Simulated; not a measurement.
# Ag5Ba2PrS6, a composed functional: a self-consistent calculation at fixed positions

Program: an electronic-structure code (development build), plane waves with its own PAW datasets. The cell is a known structure type with other elements put in, at an estimated volume. It was generated, and needn't be a real material.

## Input

Lengths are in Å, energies in eV and positions fractional. Keys for the starting density, mixing and convergence are left out.

```yaml
crystal:
  lattice:
    - [0.0, 4.16818079, 0.0]
    - [6.85448297, -2.0840899, 0.0]
    - [0.92670798, 0.0, -11.0128174]
  atoms:
    - { symbol: Ag, position: [0.01946, 0.03892, 0.7454] }
    - { symbol: Ag, position: [0.98054, 0.96108, 0.2546] }
    - { symbol: Ag, position: [0.0, 0.0, 0.0] }
    - { symbol: Ba, position: [0.25106, 0.50212, 0.29239] }
    - { symbol: Ba, position: [0.74894, 0.49788, 0.70761] }
    - { symbol: Pr, position: [0.5, 0.0, 0.5] }
    - { symbol: S, position: [0.157, 0.314, 0.8984] }
    - { symbol: S, position: [0.843, 0.686, 0.1016] }
    - { symbol: S, position: [0.1336, 0.2672, 0.5515] }
    - { symbol: S, position: [0.8664, 0.7328, 0.4485] }
    - { symbol: Ag, position: [0.3505, 0.701, 0.96514] }
    - { symbol: Ag, position: [0.6495, 0.299, 0.03486] }
    - { symbol: S, position: [0.4136, 0.8272, 0.7437] }
    - { symbol: S, position: [0.5864, 0.1728, 0.2563] }
kpoints:
  mp_grid: { grid: [5, 3, 2], shift: [0.5, 0.5, 0.0] }
magnetization:
  spin_polarized: false
scf:
  occupations: { method: gaussian, width: 0.0208 }
  lower_state_search: standard
hamiltonian:
  pseudopotentials: { kind: paw }
  xc: { exchange: r2scan, correlation: pbesol }
basis:
  ecutwfc: 500
```

## Result

- Free energy: -62438.7217 eV per cell, -4459.9087 eV per atom (its zero depends on the PAW datasets)
- Energy extrapolated to zero smearing: -62438.7217 eV per cell
- Valence electrons: 164
- k-points at the start of the run: 16
- Spin: not polarised

Electrons near each atom are the smooth valence density's integral over a sphere (radii in Å: Ag 1.40, Ba 1.40, Pr 1.40, S 1.32). The spheres may overlap, only waves up to 11 Å⁻¹ are summed, and the values aren't ionic charges.

| Atom | Electrons |
|---|---|
| Ag 1 | 18.14 |
| Ag 2 | 18.14 |
| Ag 3 | 18.25 |
| Ba 4 | 7.37 |
| Ba 5 | 7.37 |
| Pr 6 | 10.37 |
| S 7 | 5.51 |
| S 8 | 5.51 |
| S 9 | 5.45 |
| S 10 | 5.45 |
| Ag 11 | 18.06 |
| Ag 12 | 18.06 |
| S 13 | 5.47 |
| S 14 | 5.47 |

Long-wave Fourier components of the smooth valence density, as its integral over the cell times exp(-iG·r), in electrons:

| h k l | d, Å | Re | Im |
|---|---|---|---|
| 0 0 1 | 11.013 | 34.2 | 0.00 |
| 0 1 0 | 6.830 | 35.3 | 0.00 |
| 0 1 1 | 6.036 | -1.43 | 0.00 |
| 0 1 -1 | 5.598 | -3.56 | 0.00 |
| 0 0 2 | 5.506 | 12.2 | 0.00 |
| 0 1 2 | 4.474 | -20.5 | 0.00 |
| 0 1 -2 | 4.121 | -0.76 | 0.00 |
| 1 0 0 | 3.987 | 21.9 | 0.00 |
| 1 -1 0 | 3.987 | 21.9 | 0.00 |
| 1 0 1 | 3.778 | 11.5 | 0.00 |
| 1 -1 -1 | 3.778 | 11.5 | 0.00 |
| 1 0 -1 | 3.720 | -5.56 | 0.00 |
| 1 -1 1 | 3.720 | -5.56 | 0.00 |
| 0 0 3 | 3.671 | 33.4 | 0.00 |

This state isn't known to be the ground state.
